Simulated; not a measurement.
# Sm2Co2TiC, r2SCAN: a self-consistent calculation at fixed positions

Program: an electronic-structure code (development build), plane waves with its own PAW datasets. The cell is a known structure type with other elements put in, at an estimated volume. It was generated, and needn't be a real material.

## Input

Lengths are in Å, energies in eV and positions fractional. Keys for the starting density, mixing and convergence are left out.

```yaml
crystal:
  lattice:
    - [-2.03495679, 2.97459443, 4.42145072]
    - [4.06991358, 0.0, 0.0]
    - [2.03495679, 2.97459443, -4.42145072]
  atoms:
    - { symbol: Sm, position: [0.18923, 0.68923, 0.81077] }
    - { symbol: Sm, position: [0.81077, 0.31077, 0.18923] }
    - { symbol: Co, position: [0.29332, 0.0, 0.29332] }
    - { symbol: Co, position: [0.70668, 0.0, 0.70668] }
    - { symbol: Ti, position: [0.5, 0.5, 0.5] }
    - { symbol: C, position: [0.0, 0.0, 0.0] }
kpoints:
  mp_grid: { grid: [4, 5, 4], shift: [0.5, 0.0, 0.5] }
magnetization:
  spin_polarized: false
scf:
  occupations: { method: gaussian, width: 0.0612 }
  lower_state_search: standard
hamiltonian:
  pseudopotentials: { kind: paw }
  xc: r2scan
basis:
  ecutwfc: 500
```

## Result

- Free energy: -29525.7906 eV per cell, -4920.9651 eV per atom (its zero depends on the PAW datasets)
- Energy extrapolated to zero smearing: -29525.7794 eV per cell
- Valence electrons: 82
- k-points at the start of the run: 26
- Spin: not polarised

Electrons near each atom are the smooth valence density's integral over a sphere (radii in Å: Sm 1.40, Co 1.39, Ti 1.40, C 1.06). The spheres may overlap, only waves up to 11 Å⁻¹ are summed, and the values aren't ionic charges.

| Atom | Electrons |
|---|---|
| Sm 1 | 13.74 |
| Sm 2 | 13.74 |
| Co 3 | 17.44 |
| Co 4 | 17.44 |
| Ti 5 | 11.07 |
| C 6 | 4.08 |

Long-wave Fourier components of the smooth valence density, as its integral over the cell times exp(-iG·r), in electrons:

| h k l | d, Å | Re | Im |
|---|---|---|---|
| 0 0 1 | 4.936 | -5.39 | 0.00 |
| 1 0 0 | 4.936 | -5.39 | 0.00 |
| 1 0 -1 | 4.421 | 25.2 | 0.00 |
| 0 1 0 | 3.697 | 14.6 | 0.00 |
| 1 -1 -1 | 3.697 | 14.6 | 0.00 |
| 0 1 1 | 3.359 | -15.9 | 0.00 |
| 1 -1 0 | 3.359 | -15.9 | 0.00 |
| 1 0 1 | 2.975 | 5.38 | 0.00 |
| 0 1 -1 | 2.675 | 13.4 | 0.00 |
| 1 1 0 | 2.675 | 13.4 | 0.00 |
| 1 -1 -2 | 2.675 | 13.4 | 0.00 |
| 2 -1 -1 | 2.675 | 13.4 | 0.00 |
| 1 0 -2 | 2.641 | -24.6 | 0.00 |
| 2 0 -1 | 2.641 | -24.6 | 0.00 |

This state isn't known to be the ground state.
